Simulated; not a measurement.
# VF6Cs2As, PBE: a self-consistent calculation at fixed positions

Program: an electronic-structure code (development build), plane waves with its own PAW datasets. The cell is a crystal's, with a point defect. It was generated, and needn't be a real material.

## Input

Lengths are in Å, energies in eV and positions fractional. Keys for the starting density, mixing and convergence are left out.

```yaml
crystal:
  lattice:
    - [-0.072729, 4.637413, 4.610725]
    - [4.476675, 0.032117, 4.505878]
    - [4.501399, 4.55729, 0.007394]
  atoms:
    - { symbol: V, position: [0.016561, 0.971736, 0.017202] }
    - { symbol: F, position: [0.822064, 0.190395, 0.205535] }
    - { symbol: F, position: [0.196318, 0.798366, 0.187545] }
    - { symbol: F, position: [0.186917, 0.777986, 0.830728] }
    - { symbol: F, position: [0.79516, 0.209304, 0.788393] }
    - { symbol: F, position: [0.224701, 0.205444, 0.779986] }
    - { symbol: F, position: [0.790627, 0.766336, 0.228944] }
    - { symbol: Cs, position: [0.272603, 0.235765, 0.213122] }
    - { symbol: Cs, position: [0.758866, 0.727065, 0.76954] }
    - { symbol: As, position: [0.465247, 0.488073, 0.514742] }
kpoints:
  mp_grid: { grid: [4, 4, 4], shift: [0.0, 0.0, 0.0] }
magnetization:
  spin_polarized: false
scf:
  occupations: { method: tetrahedron }
  lower_state_search: "off"
hamiltonian:
  pseudopotentials: { kind: paw }
  xc: pbe
basis:
  ecutwfc: 420
```

## Result

- Free energy: -23964.1633 eV per cell, -2396.4163 eV per atom (its zero depends on the PAW datasets)
- Valence electrons: 88
- k-points at the start of the run: 36
- Spin: not polarised

Electrons near each atom are the smooth valence density's integral over a sphere (radii in Å: V 1.40, F 0.96, Cs 1.40, As 1.40). The spheres may overlap, only waves up to 11 Å⁻¹ are summed, and the values aren't ionic charges.

| Atom | Electrons |
|---|---|
| V 1 | 14.51 |
| F 2 | 6.72 |
| F 3 | 6.85 |
| F 4 | 6.77 |
| F 5 | 6.67 |
| F 6 | 6.67 |
| F 7 | 6.68 |
| Cs 8 | 6.70 |
| Cs 9 | 6.70 |
| As 10 | 13.53 |

Long-wave Fourier components of the smooth valence density, as its integral over the cell times exp(-iG·r), in electrons:

| h k l | d, Å | Re | Im |
|---|---|---|---|
| 1 0 0 | 5.357 | 9.62 | -3.87 |
| 1 1 1 | 5.244 | 7.45 | -2.66 |
| 0 0 1 | 5.234 | 11.0 | -0.09 |
| 0 1 0 | 5.195 | 6.97 | 1.21 |
| 1 0 1 | 4.580 | 26.5 | -3.87 |
| 1 1 0 | 4.553 | 24.8 | 4.59 |
| 0 1 1 | 4.524 | 27.3 | 0.23 |
| 2 1 1 | 3.269 | 17.1 | 1.63 |
| 1 0 -1 | 3.244 | 18.3 | 1.24 |
| 1 -1 0 | 3.235 | 18.5 | -3.24 |
| 1 1 2 | 3.203 | 18.6 | 0.63 |
| 0 1 -1 | 3.190 | 16.1 | 6.55 |
| 1 2 1 | 3.176 | 16.1 | 4.28 |
| 2 0 1 | 2.789 | -3.17 | -7.81 |

This state isn't known to be the ground state.
